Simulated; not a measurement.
# BeMg, a composed functional: a self-consistent calculation at fixed positions

Program: an electronic-structure code (development build), plane waves with its own PAW datasets. The cell is a known structure type with other elements put in, then strained and with its atoms displaced. It was generated, and needn't be a real material.

## Input

Lengths are in Å, energies in eV and positions fractional. Keys for the starting density, mixing and convergence are left out.

```yaml
crystal:
  lattice:
    - [3.039299, 0.056443, 0.012975]
    - [0.056443, 3.011266, -0.084859]
    - [0.012975, -0.084859, 3.016285]
  atoms:
    - { symbol: Be, position: [0.486441, 0.544064, 0.511246] }
    - { symbol: Mg, position: [0.016507, 0.98308, 0.0058] }
kpoints:
  mp_grid: { grid: [6, 6, 6], shift: [0.0, 0.0, 0.0] }
magnetization:
  spin_polarized: false
scf:
  occupations: { method: fermi_dirac }
  lower_state_search: "off"
hamiltonian:
  pseudopotentials: { kind: paw }
  xc: { exchange: r2scan, correlation: pbesol }
basis:
  ecutwfc: 500
```

## Result

- Free energy: -2021.2761 eV per cell, -1010.6380 eV per atom (its zero depends on the PAW datasets)
- Energy extrapolated to zero smearing: -2021.2684 eV per cell
- Valence electrons: 12
- k-points at the start of the run: 112
- Spin: not polarised

Electrons near each atom are the smooth valence density's integral over a sphere (radii in Å: Be 1.31, Mg 1.40). The spheres may overlap, only waves up to 11 Å⁻¹ are summed, and the values aren't ionic charges.

| Atom | Electrons |
|---|---|
| Be 1 | 1.75 |
| Mg 2 | 9.18 |

Long-wave Fourier components of the smooth valence density, as its integral over the cell times exp(-iG·r), in electrons:

| h k l | d, Å | Re | Im |
|---|---|---|---|
| 1 0 0 | 3.038 | 6.52 | -0.81 |
| 0 0 1 | 3.013 | 6.54 | -0.21 |
| 0 1 0 | 3.006 | 6.52 | 0.95 |
| 0 1 -1 | 2.191 | 6.07 | 0.84 |
| 1 1 0 | 2.178 | 6.10 | 0.00 |
| 1 0 1 | 2.150 | 5.96 | -0.83 |
| 1 0 -1 | 2.128 | 5.96 | -0.38 |
| 1 -1 0 | 2.098 | 5.78 | -1.21 |
| 0 1 1 | 2.070 | 5.84 | 0.40 |
| 1 1 -1 | 1.794 | 5.45 | 0.20 |
| 1 -1 1 | 1.760 | 5.23 | -1.28 |
| 1 1 1 | 1.738 | 5.33 | -0.20 |
| 1 -1 -1 | 1.685 | 5.14 | -0.85 |
| 2 0 0 | 1.519 | 4.53 | -0.96 |

This state isn't known to be the ground state.
